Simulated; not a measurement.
# Mn2Se2, PBE: a self-consistent calculation at fixed positions

Program: an electronic-structure code (development build), plane waves with its own PAW datasets. The cell is a known structure type with other elements put in, then strained and with its atoms displaced. It was generated, and needn't be a real material.

## Input

Lengths are in Å, energies in eV and positions fractional. Keys for the starting density, mixing and convergence are left out.

```yaml
crystal:
  lattice:
    - [4.147209, -0.002885, -0.003286]
    - [-2.076103, 3.596821, 0.000848]
    - [-0.004677, -0.001306, 5.928924]
  atoms:
    - { symbol: Mn, position: [0.012586, 0.983486, 0.980706] }
    - { symbol: Mn, position: [0.01421, 0.032788, 0.492619] }
    - { symbol: Se, position: [0.331223, 0.661105, 0.271718] }
    - { symbol: Se, position: [0.659485, 0.343774, 0.724986] }
kpoints:
  mp_grid: { grid: [5, 5, 3], shift: [0.5, 0.0, 0.0] }
magnetization:
  spin_polarized: false
scf:
  occupations: { method: fermi_dirac }
  lower_state_search: "off"
hamiltonian:
  pseudopotentials: { kind: paw }
  xc: pbe
basis:
  ecutwfc: 420
```

## Result

- Free energy: -18732.9237 eV per cell, -4683.2309 eV per atom (its zero depends on the PAW datasets)
- Energy extrapolated to zero smearing: -18732.6996 eV per cell
- Valence electrons: 62
- k-points at the start of the run: 38
- Spin: not polarised

Electrons near each atom are the smooth valence density's integral over a sphere (radii in Å: Mn 1.40, Se 1.40). The spheres may overlap, only waves up to 11 Å⁻¹ are summed, and the values aren't ionic charges.

| Atom | Electrons |
|---|---|
| Mn 1 | 13.89 |
| Mn 2 | 14.08 |
| Se 3 | 14.85 |
| Se 4 | 14.87 |

Long-wave Fourier components of the smooth valence density, as its integral over the cell times exp(-iG·r), in electrons:

| h k l | d, Å | Re | Im |
|---|---|---|---|
| 0 0 1 | 5.929 | -4.28 | 0.96 |
| 0 1 0 | 3.595 | 9.44 | -0.96 |
| 1 -1 0 | 3.595 | 11.9 | -1.22 |
| 1 0 0 | 3.590 | 10.4 | -2.30 |
| 1 -1 -1 | 3.075 | -18.6 | -4.56 |
| 0 1 -1 | 3.075 | -16.2 | 2.87 |
| 0 1 1 | 3.074 | 19.8 | 3.96 |
| 1 0 -1 | 3.073 | 20.2 | -0.29 |
| 1 -1 1 | 3.072 | 21.0 | -1.22 |
| 1 0 1 | 3.069 | -17.0 | 0.24 |
| 0 0 2 | 2.965 | -0.40 | 3.03 |
| 1 -1 -2 | 2.288 | 28.2 | -3.07 |
| 0 1 -2 | 2.288 | 29.9 | -4.18 |
| 1 0 -2 | 2.288 | 20.7 | -4.23 |

This state isn't known to be the ground state.
